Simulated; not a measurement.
# Cd2CaSb2, LDA with spin-orbit coupling: a self-consistent calculation at fixed positions

Program: an electronic-structure code (development build), plane waves with its own PAW datasets. The cell is a known structure type with other elements put in, then strained and with its atoms displaced. It was generated, and needn't be a real material.

## Input

Lengths are in Å, energies in eV and positions fractional. Keys for the starting density, mixing and convergence are left out.

```yaml
crystal:
  lattice:
    - [2.375928, 3.978658, -0.140421]
    - [-2.269153, 3.917012, -0.080596]
    - [-0.102579, -0.218799, 7.999193]
  atoms:
    - { symbol: Cd, position: [0.359941, 0.331752, 0.660155] }
    - { symbol: Cd, position: [0.668289, 0.635565, 0.358364] }
    - { symbol: Ca, position: [0.993013, 0.992493, 0.992254] }
    - { symbol: Sb, position: [0.391686, 0.314715, 0.256163] }
    - { symbol: Sb, position: [0.694211, 0.684266, 0.768425] }
kpoints:
  mp_grid: { grid: [5, 5, 3], shift: [0.0, 0.5, 0.0] }
magnetization:
  noncollinear: true
  spin_orbit: true
scf:
  occupations: { method: fermi_dirac }
hamiltonian:
  pseudopotentials: { kind: paw_fr }
  xc: lda
basis:
  ecutwfc: 420
```

## Result

- Free energy: -30691.4668 eV per cell, -6138.2934 eV per atom (its zero depends on the PAW datasets)
- Energy extrapolated to zero smearing: -30691.4649 eV per cell
- Valence electrons: 80
- k-points at the start of the run: 38
- Spin: spinor wavefunctions, with every site's spin moment under 0.01 μB

Electrons near each atom are the smooth valence density's integral over a sphere (radii in Å: Cd 1.40, Ca 1.40, Sb 1.40). The spheres may overlap, only waves up to 11 Å⁻¹ are summed, and the values aren't ionic charges.

| Atom | Electrons |
|---|---|
| Cd 1 | 18.76 |
| Cd 2 | 18.84 |
| Ca 3 | 8.40 |
| Sb 4 | 13.29 |
| Sb 5 | 13.28 |

Long-wave Fourier components of the smooth valence density, as its integral over the cell times exp(-iG·r), in electrons:

| h k l | d, Å | Re | Im |
|---|---|---|---|
| 0 0 1 | 7.988 | -11.9 | 1.60 |
| 1 0 0 | 4.046 | -23.3 | 5.33 |
| 0 0 2 | 3.994 | -24.7 | 5.20 |
| 0 1 0 | 3.956 | -19.9 | -1.55 |
| 1 1 0 | 3.942 | -14.8 | 3.45 |
| 1 0 -1 | 3.684 | 12.3 | -2.82 |
| 1 1 -1 | 3.615 | 17.5 | 5.78 |
| 0 1 -1 | 3.555 | 14.9 | -0.08 |
| 1 0 1 | 3.540 | 19.7 | 2.04 |
| 0 1 1 | 3.536 | 17.0 | 3.33 |
| 1 1 1 | 3.461 | 5.28 | -4.00 |
| 1 0 -2 | 2.916 | 41.9 | -0.89 |
| 1 1 -2 | 2.886 | -7.14 | -3.56 |
| 0 1 -2 | 2.820 | 37.2 | 6.32 |

This state isn't known to be the ground state.
